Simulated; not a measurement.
# W3Al6, PBE: a self-consistent calculation at fixed positions

Program: an electronic-structure code (development build), plane waves with its own PAW datasets. The cell is strained, with displaced atoms. It was generated, and needn't be a real material.

## Input

Lengths are in Å, energies in eV and positions fractional. Keys for the starting density, mixing and convergence are left out.

```yaml
crystal:
  lattice:
    - [4.739916, -0.053066, -0.062324]
    - [-2.415915, 4.153864, 0.112508]
    - [-0.086815, 0.130841, 6.564573]
  atoms:
    - { symbol: W, position: [0.463878, 0.506515, 0.152782] }
    - { symbol: W, position: [0.954539, 0.458225, 0.816799] }
    - { symbol: W, position: [0.53105, 0.992404, 0.490022] }
    - { symbol: Al, position: [0.815168, 0.14529, 0.149142] }
    - { symbol: Al, position: [0.724653, 0.88021, 0.849847] }
    - { symbol: Al, position: [0.794564, 0.674435, 0.50271] }
    - { symbol: Al, position: [0.157805, 0.799649, 0.180415] }
    - { symbol: Al, position: [0.308544, 0.16868, 0.833312] }
    - { symbol: Al, position: [0.127345, 0.307202, 0.516578] }
kpoints:
  mp_grid: { grid: [5, 5, 3], shift: [0.5, 0.5, 0.5] }
magnetization:
  spin_polarized: false
scf:
  occupations: { method: methfessel_paxton, width: 0.0325 }
  lower_state_search: "off"
hamiltonian:
  pseudopotentials: { kind: paw }
  xc: pbe
basis:
  ecutwfc: 420
```

## Result

- Free energy: -34376.4570 eV per cell, -3819.6063 eV per atom (its zero depends on the PAW datasets)
- Energy extrapolated to zero smearing: -34376.4570 eV per cell
- Valence electrons: 60
- k-points at the start of the run: 38
- Spin: not polarised

Electrons near each atom are the smooth valence density's integral over a sphere (radii in Å: W 1.40, Al 1.40). The spheres may overlap, only waves up to 11 Å⁻¹ are summed, and the values aren't ionic charges.

| Atom | Electrons |
|---|---|
| W 1 | 12.65 |
| W 2 | 12.75 |
| W 3 | 12.69 |
| Al 4 | 2.86 |
| Al 5 | 2.97 |
| Al 6 | 2.75 |
| Al 7 | 2.62 |
| Al 8 | 2.70 |
| Al 9 | 2.82 |

Long-wave Fourier components of the smooth valence density, as its integral over the cell times exp(-iG·r), in electrons:

| h k l | d, Å | Re | Im |
|---|---|---|---|
| 0 0 1 | 6.559 | 0.04 | 0.58 |
| 1 -1 0 | 4.147 | -8.28 | 5.42 |
| 0 1 0 | 4.124 | -7.73 | -1.80 |
| 1 0 0 | 4.071 | -7.91 | 3.05 |
| 1 -1 -1 | 3.574 | 6.66 | 11.7 |
| 0 1 1 | 3.555 | -12.3 | -2.13 |
| 1 0 -1 | 3.463 | 9.87 | -15.6 |
| 1 0 1 | 3.454 | 2.56 | 12.1 |
| 1 -1 1 | 3.440 | 10.6 | -12.9 |
| 0 1 -1 | 3.431 | -17.8 | -0.26 |
| 0 0 2 | 3.280 | 0.06 | -0.68 |
| 1 -1 -2 | 2.627 | -5.09 | 11.7 |
| 0 1 2 | 2.617 | 13.3 | 3.56 |
| 1 0 -2 | 2.557 | -4.82 | -7.93 |

This state isn't known to be the ground state.
